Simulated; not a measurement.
# Rh4P2Si4Sb4, r2SCAN: a self-consistent calculation at fixed positions

Program: an electronic-structure code (development build), plane waves with its own PAW datasets. The cell is a stack of two films. It was generated, and needn't be a real material.

## Input

Lengths are in Å, energies in eV and positions fractional. Keys for the starting density, mixing and convergence are left out.

```yaml
crystal:
  lattice:
    - [4.01727, -0.010526, -0.002686]
    - [1.999519, 3.46537, -0.005086]
    - [-0.013982, -0.022497, 20.852476]
  atoms:
    - { symbol: Rh, position: [0.484767, 0.023631, 0.020008] }
    - { symbol: Rh, position: [0.807718, 0.380969, 0.167554] }
    - { symbol: Rh, position: [0.146835, 0.677936, 0.094737] }
    - { symbol: Rh, position: [0.484516, 0.008996, 0.244352] }
    - { symbol: P, position: [0.436311, 0.021219, 0.132065] }
    - { symbol: P, position: [0.827861, 0.320629, 0.28485] }
    - { symbol: Si, position: [0.079893, 0.378638, 0.352934] }
    - { symbol: Si, position: [0.422492, 0.690741, 0.525299] }
    - { symbol: Si, position: [0.720349, 0.030041, 0.686328] }
    - { symbol: Si, position: [0.089461, 0.356233, 0.849813] }
    - { symbol: Sb, position: [0.753011, 0.035967, 0.435967] }
    - { symbol: Sb, position: [0.085323, 0.360417, 0.605483] }
    - { symbol: Sb, position: [0.430532, 0.702747, 0.767859] }
    - { symbol: Sb, position: [0.737915, 0.019827, 0.928627] }
kpoints:
  mp_grid: { grid: [5, 5, 1], shift: [0.0, 0.0, 0.0] }
magnetization:
  spin_polarized: false
scf:
  occupations: { method: fermi_dirac }
  lower_state_search: "off"
hamiltonian:
  pseudopotentials: { kind: paw }
  xc: r2scan
basis:
  ecutwfc: 500
```

## Result

- Free energy: -55727.6968 eV per cell, -3980.5498 eV per atom (its zero depends on the PAW datasets)
- Energy extrapolated to zero smearing: -55727.5524 eV per cell
- Valence electrons: 154
- k-points at the start of the run: 13
- Spin: not polarised

Electrons near each atom are the smooth valence density's integral over a sphere (radii in Å: Rh 1.40, P 1.39, Si 1.40, Sb 1.40). The spheres may overlap, only waves up to 11 Å⁻¹ are summed, and the values aren't ionic charges.

| Atom | Electrons |
|---|---|
| Rh 1 | 16.56 |
| Rh 2 | 16.51 |
| Rh 3 | 16.37 |
| Rh 4 | 16.40 |
| P 5 | 5.39 |
| P 6 | 5.22 |
| Si 7 | 3.77 |
| Si 8 | 3.00 |
| Si 9 | 3.06 |
| Si 10 | 3.07 |
| Sb 11 | 12.99 |
| Sb 12 | 13.07 |
| Sb 13 | 13.06 |
| Sb 14 | 13.41 |

Long-wave Fourier components of the smooth valence density, as its integral over the cell times exp(-iG·r), in electrons:

| h k l | d, Å | Re | Im |
|---|---|---|---|
| 0 0 1 | 20.852 | 26.1 | -22.7 |
| 0 0 2 | 10.426 | -0.14 | -23.1 |
| 0 0 3 | 6.951 | -7.39 | -4.14 |
| 0 0 4 | 5.213 | 3.19 | 6.84 |
| 0 0 5 | 4.170 | 14.4 | -3.90 |
| 1 0 0 | 3.485 | -13.4 | 10.3 |
| 0 0 6 | 3.475 | -28.1 | 18.6 |
| 0 1 0 | 3.471 | 20.1 | -4.89 |
| 1 1 0 | 3.469 | -16.4 | 5.74 |
| 1 0 -1 | 3.437 | -23.0 | -2.61 |
| 1 0 1 | 3.437 | -2.99 | 0.36 |
| 0 1 -1 | 3.425 | 18.8 | 18.3 |
| 1 1 -1 | 3.423 | -3.39 | -0.85 |
| 0 1 1 | 3.422 | 0.86 | 1.61 |

This state isn't known to be the ground state.
